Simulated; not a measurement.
# P10Ce2, a composed functional: a self-consistent calculation at fixed positions

Program: an electronic-structure code (development build), plane waves with its own PAW datasets. The cell is strained, with displaced atoms. It was generated, and needn't be a real material.

## Input

Lengths are in Å, energies in eV and positions fractional. Keys for the starting density, mixing and convergence are left out.

```yaml
crystal:
  lattice:
    - [5.000994, 0.124996, 0.061793]
    - [0.244753, 9.772006, -0.023092]
    - [-1.319368, -0.047481, 5.30559]
  atoms:
    - { symbol: P, position: [0.885726, 0.089602, 0.5301] }
    - { symbol: P, position: [0.111249, 0.588591, 0.462521] }
    - { symbol: P, position: [0.11715, 0.913399, 0.466693] }
    - { symbol: P, position: [0.884166, 0.407246, 0.547918] }
    - { symbol: Ce, position: [0.475139, 0.255988, 0.139936] }
    - { symbol: Ce, position: [0.53781, 0.745384, 0.861363] }
    - { symbol: P, position: [0.785095, 0.036779, 0.906783] }
    - { symbol: P, position: [0.207068, 0.53799, 0.105248] }
    - { symbol: P, position: [0.194269, 0.960484, 0.097602] }
    - { symbol: P, position: [0.792947, 0.458635, 0.892413] }
    - { symbol: P, position: [0.206329, 0.247375, 0.576615] }
    - { symbol: P, position: [0.789888, 0.746359, 0.417323] }
kpoints:
  mp_grid: { grid: [4, 2, 4], shift: [0.5, 0.5, 0.0] }
magnetization:
  spin_polarized: false
scf:
  occupations: { method: fermi_dirac }
  lower_state_search: standard
hamiltonian:
  pseudopotentials: { kind: paw }
  xc: { exchange: r2scan, correlation: pbe }
basis:
  ecutwfc: 500
```

## Result

- Free energy: -20777.1398 eV per cell, -1731.4283 eV per atom (its zero depends on the PAW datasets)
- Energy extrapolated to zero smearing: -20776.9103 eV per cell
- Valence electrons: 74
- k-points at the start of the run: 16
- Spin: not polarised

Electrons near each atom are the smooth valence density's integral over a sphere (radii in Å: P 1.39, Ce 1.40). The spheres may overlap, only waves up to 11 Å⁻¹ are summed, and the values aren't ionic charges.

| Atom | Electrons |
|---|---|
| P 1 | 4.87 |
| P 2 | 4.92 |
| P 3 | 4.88 |
| P 4 | 4.98 |
| Ce 5 | 9.20 |
| Ce 6 | 9.19 |
| P 7 | 4.66 |
| P 8 | 4.69 |
| P 9 | 4.72 |
| P 10 | 4.78 |
| P 11 | 4.74 |
| P 12 | 4.71 |

Long-wave Fourier components of the smooth valence density, as its integral over the cell times exp(-iG·r), in electrons:

| h k l | d, Å | Re | Im |
|---|---|---|---|
| 0 1 0 | 9.763 | -0.65 | -0.18 |
| 0 0 1 | 5.321 | 2.29 | -0.06 |
| 0 2 0 | 4.881 | -4.83 | 0.11 |
| 1 0 0 | 4.864 | -0.28 | 0.81 |
| 0 1 -1 | 4.684 | 5.05 | 0.39 |
| 0 1 1 | 4.661 | -5.36 | -0.01 |
| 1 1 0 | 4.438 | -1.06 | -0.02 |
| 1 -1 0 | 4.274 | 2.07 | -0.13 |
| 1 0 -1 | 4.086 | -7.87 | 0.50 |
| 1 1 -1 | 3.830 | -10.4 | 1.07 |
| 1 -1 -1 | 3.711 | 9.62 | 0.21 |
| 0 2 -1 | 3.607 | -0.28 | 0.29 |
| 0 2 1 | 3.587 | -0.11 | 0.45 |
| 1 2 0 | 3.530 | 15.3 | -0.56 |

This state isn't known to be the ground state.
